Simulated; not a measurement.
# ReO6Sr2ZnSn2PrNi2, r2SCAN: a self-consistent calculation at fixed positions

Program: an electronic-structure code (development build), plane waves with its own PAW datasets. The cell is a stack of two films. It was generated, and needn't be a real material.

## Input

Lengths are in Å, energies in eV and positions fractional. Keys for the starting density, mixing and convergence are left out.

```yaml
crystal:
  lattice:
    - [5.105213, -0.048713, 0.02959]
    - [2.501951, 5.321923, 0.094098]
    - [0.055304, 0.142532, 9.581455]
  atoms:
    - { symbol: Re, position: [0.214987, 0.553096, 0.455014] }
    - { symbol: O, position: [0.078955, 0.874606, 0.331212] }
    - { symbol: O, position: [0.748625, 0.598039, 0.05242] }
    - { symbol: O, position: [0.079761, 0.415997, 0.324324] }
    - { symbol: O, position: [0.579845, 0.399304, 0.336974] }
    - { symbol: O, position: [0.637071, 0.088202, 0.070515] }
    - { symbol: O, position: [0.223101, 0.023578, 0.056775] }
    - { symbol: Sr, position: [0.195676, 0.609892, 0.075115] }
    - { symbol: Sr, position: [0.539, 0.873329, 0.339171] }
    - { symbol: Zn, position: [0.874509, 0.229073, 0.194297] }
    - { symbol: Sn, position: [0.996602, 0.745251, 0.760516] }
    - { symbol: Sn, position: [0.260823, 0.286651, 0.858426] }
    - { symbol: Pr, position: [0.719336, 0.376178, 0.607905] }
    - { symbol: Ni, position: [0.830142, 0.128812, 0.927214] }
    - { symbol: Ni, position: [0.400256, 0.970758, 0.717608] }
kpoints:
  mp_grid: { grid: [4, 4, 2], shift: [0.0, 0.5, 0.0] }
magnetization:
  spin_polarized: false
scf:
  occupations: { method: cold, width: 0.0312 }
  lower_state_search: standard
hamiltonian:
  pseudopotentials: { kind: paw }
  xc: r2scan
basis:
  ecutwfc: 500
```

## Result

- Free energy: -55439.2460 eV per cell, -3695.9497 eV per atom (its zero depends on the PAW datasets)
- Energy extrapolated to zero smearing: -55439.2454 eV per cell
- Valence electrons: 160
- k-points at the start of the run: 16
- Spin: not polarised

Electrons near each atom are the smooth valence density's integral over a sphere (radii in Å: Re 1.40, O 0.95, Sr 1.40, Zn 1.40, Sn 1.40, Pr 1.40, Ni 1.38). The spheres may overlap, only waves up to 11 Å⁻¹ are summed, and the values aren't ionic charges.

| Atom | Electrons |
|---|---|
| Re 1 | 13.97 |
| O 2 | 5.65 |
| O 3 | 5.49 |
| O 4 | 5.73 |
| O 5 | 5.66 |
| O 6 | 5.61 |
| O 7 | 5.51 |
| Sr 8 | 8.16 |
| Sr 9 | 8.03 |
| Zn 10 | 11.36 |
| Sn 11 | 12.32 |
| Sn 12 | 12.50 |
| Pr 13 | 10.39 |
| Ni 14 | 17.94 |
| Ni 15 | 17.55 |

Long-wave Fourier components of the smooth valence density, as its integral over the cell times exp(-iG·r), in electrons:

| h k l | d, Å | Re | Im |
|---|---|---|---|
| 0 0 1 | 9.578 | 13.8 | 7.12 |
| 0 1 0 | 5.344 | 7.18 | -14.0 |
| 0 0 2 | 4.789 | -9.83 | 12.4 |
| 0 1 1 | 4.727 | 19.9 | -0.69 |
| 1 0 0 | 4.641 | 10.4 | -4.57 |
| 0 1 -1 | 4.608 | 21.8 | -33.0 |
| 1 1 0 | 4.572 | 7.70 | 7.00 |
| 1 0 -1 | 4.180 | 4.40 | 18.6 |
| 1 0 1 | 4.173 | 19.0 | 6.40 |
| 1 1 1 | 4.164 | 1.58 | -13.5 |
| 1 1 -1 | 4.089 | 6.56 | 16.0 |
| 0 1 2 | 3.620 | -9.97 | -7.50 |
| 0 1 -2 | 3.515 | -19.7 | -4.61 |
| 1 1 2 | 3.346 | -4.45 | 11.1 |

This state isn't known to be the ground state.
